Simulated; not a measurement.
# KAlS2O8, a composed functional: a self-consistent calculation at fixed positions

Program: an electronic-structure code (development build), plane waves with its own PAW datasets. The cell is strained, with displaced atoms. It was generated, and needn't be a real material.

## Input

Lengths are in Å, energies in eV and positions fractional. Keys for the starting density, mixing and convergence are left out.

```yaml
crystal:
  lattice:
    - [4.676819, 0.013261, -0.037456]
    - [-2.326925, 4.029898, 0.045551]
    - [-0.063355, 0.052389, 7.868688]
  atoms:
    - { symbol: K, position: [0.925505, 0.939266, 0.003423] }
    - { symbol: Al, position: [0.019533, 0.970159, 0.490516] }
    - { symbol: S, position: [0.319165, 0.684395, 0.229067] }
    - { symbol: S, position: [0.727225, 0.328977, 0.793673] }
    - { symbol: O, position: [0.321562, 0.678019, 0.01679] }
    - { symbol: O, position: [0.671599, 0.306755, 0.990386] }
    - { symbol: O, position: [0.292975, 0.287329, 0.317133] }
    - { symbol: O, position: [0.631608, 0.965832, 0.319678] }
    - { symbol: O, position: [0.982852, 0.671102, 0.310707] }
    - { symbol: O, position: [0.376197, 0.358758, 0.682154] }
    - { symbol: O, position: [0.989092, 0.653166, 0.648175] }
    - { symbol: O, position: [0.714375, 0.978532, 0.695642] }
kpoints:
  mp_grid: { grid: [5, 5, 3], shift: [0.5, 0.0, 0.0] }
magnetization:
  spin_polarized: false
scf:
  occupations: { method: fermi_dirac }
  lower_state_search: "off"
hamiltonian:
  pseudopotentials: { kind: paw }
  xc: { exchange: { slater: 0.29, pbe: 0.71 }, correlation: lyp }
basis:
  ecutwfc: 420
```

## Result

- Free energy: -8316.2275 eV per cell, -693.0190 eV per atom (its zero depends on the PAW datasets)
- Energy extrapolated to zero smearing: -8316.2130 eV per cell
- Valence electrons: 72
- k-points at the start of the run: 38
- Spin: not polarised

Electrons near each atom are the smooth valence density's integral over a sphere (radii in Å: K 1.40, Al 1.40, S 1.32, O 0.95). The spheres may overlap, only waves up to 11 Å⁻¹ are summed, and the values aren't ionic charges.

| Atom | Electrons |
|---|---|
| K 1 | 7.98 |
| Al 2 | 2.54 |
| S 3 | 6.97 |
| S 4 | 6.46 |
| O 5 | 5.60 |
| O 6 | 5.70 |
| O 7 | 5.55 |
| O 8 | 5.74 |
| O 9 | 5.69 |
| O 10 | 5.44 |
| O 11 | 5.63 |
| O 12 | 5.51 |

Long-wave Fourier components of the smooth valence density, as the integral over the cell of the density times exp(-iG·r), in electrons:

| h k l | d, Å | Re | Im |
|---|---|---|---|
| 0 0 1 | 7.867 | 4.62 | -1.16 |
| 1 0 0 | 4.057 | 0.61 | 3.95 |
| 0 1 0 | 4.036 | 0.04 | 3.89 |
| 1 -1 0 | 4.036 | -1.55 | 0.51 |
| 0 0 2 | 3.934 | -7.98 | -0.53 |
| 1 -1 -1 | 3.622 | -5.72 | 0.77 |
| 1 0 -1 | 3.616 | 7.14 | 2.83 |
| 0 1 1 | 3.611 | 7.20 | -1.42 |
| 1 0 1 | 3.595 | -9.26 | 3.06 |
| 0 1 -1 | 3.572 | -4.84 | 2.20 |
| 1 -1 1 | 3.562 | 0.64 | 2.89 |
| 1 -1 -2 | 2.846 | -0.83 | -0.52 |
| 0 1 2 | 2.836 | 5.40 | 4.04 |
| 1 0 -2 | 2.834 | 4.48 | 2.58 |

This state isn't known to be the ground state.
